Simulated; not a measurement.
# Br8Ba4, a composed functional: a self-consistent calculation at fixed positions

Program: an electronic-structure code (development build), plane waves with its own PAW datasets. The cell matches entry 1527183 of the Crystallography Open Database, at 1.006 times its volume per atom.

## Input

Lengths are in Å, energies in eV and positions fractional. Keys for the starting density, mixing and convergence are left out.

```yaml
crystal:
  lattice:
    - [8.291289, 0.0, 0.0]
    - [0.0, 4.965156, 0.0]
    - [0.0, 0.0, 9.937325]
  atoms:
    - { symbol: Br, position: [0.0284, 0.25, 0.8401] }
    - { symbol: Br, position: [0.4716, 0.75, 0.3401] }
    - { symbol: Br, position: [0.5284, 0.25, 0.6599] }
    - { symbol: Br, position: [0.9716, 0.75, 0.1599] }
    - { symbol: Ba, position: [0.2447, 0.25, 0.1149] }
    - { symbol: Ba, position: [0.2553, 0.75, 0.6149] }
    - { symbol: Ba, position: [0.7447, 0.25, 0.3851] }
    - { symbol: Ba, position: [0.7553, 0.75, 0.8851] }
    - { symbol: Br, position: [0.1422, 0.25, 0.4272] }
    - { symbol: Br, position: [0.3578, 0.75, 0.9272] }
    - { symbol: Br, position: [0.6422, 0.25, 0.0728] }
    - { symbol: Br, position: [0.8578, 0.75, 0.5728] }
kpoints:
  mp_grid: { grid: [2, 4, 2], shift: [0.0, 0.5, 0.5] }
magnetization:
  spin_polarized: false
scf:
  occupations: { method: methfessel_paxton, width: 0.1285 }
  lower_state_search: "off"
hamiltonian:
  pseudopotentials: { kind: paw }
  xc: { exchange: r2scan, correlation: pbe }
basis:
  ecutwfc: 500
```

## Result

- Free energy: -46226.3163 eV per cell, -3852.1930 eV per atom (its zero depends on the PAW datasets)
- Energy extrapolated to zero smearing: -46226.3163 eV per cell
- Valence electrons: 96
- k-points at the start of the run: 4
- Spin: not polarised

Electrons near each atom are the smooth valence density's integral over a sphere (radii in Å: Br 1.40, Ba 1.40). The spheres may overlap, only waves up to 11 Å⁻¹ are summed, and the values aren't ionic charges.

| Atom | Electrons |
|---|---|
| Br 1 | 6.15 |
| Br 2 | 6.15 |
| Br 3 | 6.15 |
| Br 4 | 6.15 |
| Ba 5 | 7.31 |
| Ba 6 | 7.31 |
| Ba 7 | 7.31 |
| Ba 8 | 7.31 |
| Br 9 | 6.19 |
| Br 10 | 6.19 |
| Br 11 | 6.19 |
| Br 12 | 6.19 |

Long-wave Fourier components of the smooth valence density, as its integral over the cell times exp(-iG·r), in electrons:

| h k l | d, Å | Re | Im |
|---|---|---|---|
| 1 0 1 | 6.366 | -0.06 | 0.00 |
| 1 0 -1 | 6.366 | -0.06 | 0.00 |
| 0 0 2 | 4.969 | 7.19 | 0.00 |
| 0 1 1 | 4.442 | -7.28 | 0.00 |
| 0 1 -1 | 4.442 | 7.28 | 0.00 |
| 1 0 2 | 4.262 | -7.18 | 0.00 |
| 1 0 -2 | 4.262 | 7.18 | 0.00 |
| 2 0 0 | 4.146 | -8.14 | 0.00 |
| 1 1 1 | 3.915 | -4.69 | 0.00 |
| 1 1 -1 | 3.915 | -4.69 | 0.00 |
| 1 -1 1 | 3.915 | 4.69 | 0.00 |
| 1 -1 -1 | 3.915 | 4.69 | 0.00 |
| 2 0 1 | 3.826 | -3.26 | 0.00 |
| 2 0 -1 | 3.826 | 3.26 | 0.00 |

This state isn't known to be the ground state.
